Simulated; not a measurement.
# Li4C2S6, r2SCAN: a self-consistent calculation at fixed positions

Program: an electronic-structure code (development build), plane waves with its own PAW datasets. The cell is disordered. It was generated, and needn't be a real material.

## Input

Lengths are in Å, energies in eV and positions fractional. Keys for the starting density, mixing and convergence are left out.

```yaml
crystal:
  lattice:
    - [5.533156, 0.49398, -0.646983]
    - [-1.671154, 5.118097, -0.390844]
    - [-0.900003, -0.07828, 7.023946]
  atoms:
    - { symbol: Li, position: [0.823473, 0.69443, 0.901671] }
    - { symbol: Li, position: [0.766061, 0.591663, 0.283491] }
    - { symbol: Li, position: [0.070855, 0.485833, 0.642588] }
    - { symbol: Li, position: [0.369185, 0.743061, 0.011846] }
    - { symbol: C, position: [0.147499, 0.900333, 0.242126] }
    - { symbol: C, position: [0.932322, 0.220861, 0.894148] }
    - { symbol: S, position: [0.458807, 0.273813, 0.565676] }
    - { symbol: S, position: [0.206671, 0.335773, 0.206206] }
    - { symbol: S, position: [0.131154, 0.001121, 0.710448] }
    - { symbol: S, position: [0.766846, 0.072368, 0.411] }
    - { symbol: S, position: [0.421633, 0.711941, 0.462425] }
    - { symbol: S, position: [0.542771, 0.233474, 0.955773] }
kpoints:
  mp_grid: { grid: [4, 4, 3], shift: [0.5, 0.0, 0.5] }
magnetization:
  spin_polarized: false
scf:
  occupations: { method: fermi_dirac }
  lower_state_search: "off"
hamiltonian:
  pseudopotentials: { kind: paw }
  xc: r2scan
basis:
  ecutwfc: 500
```

## Result

- Free energy: -6749.1050 eV per cell, -562.4254 eV per atom (its zero depends on the PAW datasets)
- Energy extrapolated to zero smearing: -6748.9977 eV per cell
- Valence electrons: 56
- k-points at the start of the run: 24
- Spin: not polarised

Electrons near each atom are the smooth valence density's integral over a sphere (radii in Å: Li 1.40, C 1.06, S 1.32). The spheres may overlap, only waves up to 11 Å⁻¹ are summed, and the values aren't ionic charges.

| Atom | Electrons |
|---|---|
| Li 1 | 2.43 |
| Li 2 | 2.49 |
| Li 3 | 2.57 |
| Li 4 | 2.45 |
| C 5 | 3.12 |
| C 6 | 3.16 |
| S 7 | 5.09 |
| S 8 | 5.07 |
| S 9 | 5.10 |
| S 10 | 5.05 |
| S 11 | 5.14 |
| S 12 | 5.10 |

Long-wave Fourier components of the smooth valence density, as its integral over the cell times exp(-iG·r), in electrons:

| h k l | d, Å | Re | Im |
|---|---|---|---|
| 0 0 1 | 6.838 | -3.39 | -1.06 |
| 1 0 0 | 5.280 | -1.07 | -4.86 |
| 0 1 0 | 5.247 | 3.17 | -6.40 |
| 1 0 -1 | 4.821 | 3.82 | -0.40 |
| 0 1 -1 | 4.379 | -4.49 | -3.63 |
| 1 -1 0 | 4.245 | 1.53 | -0.74 |
| 0 1 1 | 3.975 | 2.22 | -0.55 |
| 1 -1 -1 | 3.829 | -4.28 | -2.47 |
| 1 0 1 | 3.740 | 1.91 | 2.36 |
| 1 -1 1 | 3.419 | 2.46 | -3.67 |
| 0 0 2 | 3.419 | 1.83 | 2.96 |
| 1 1 0 | 3.353 | 3.48 | 0.41 |
| 1 1 -1 | 3.324 | -1.54 | -2.26 |
| 1 0 -2 | 3.280 | -1.32 | 4.39 |

This state isn't known to be the ground state.
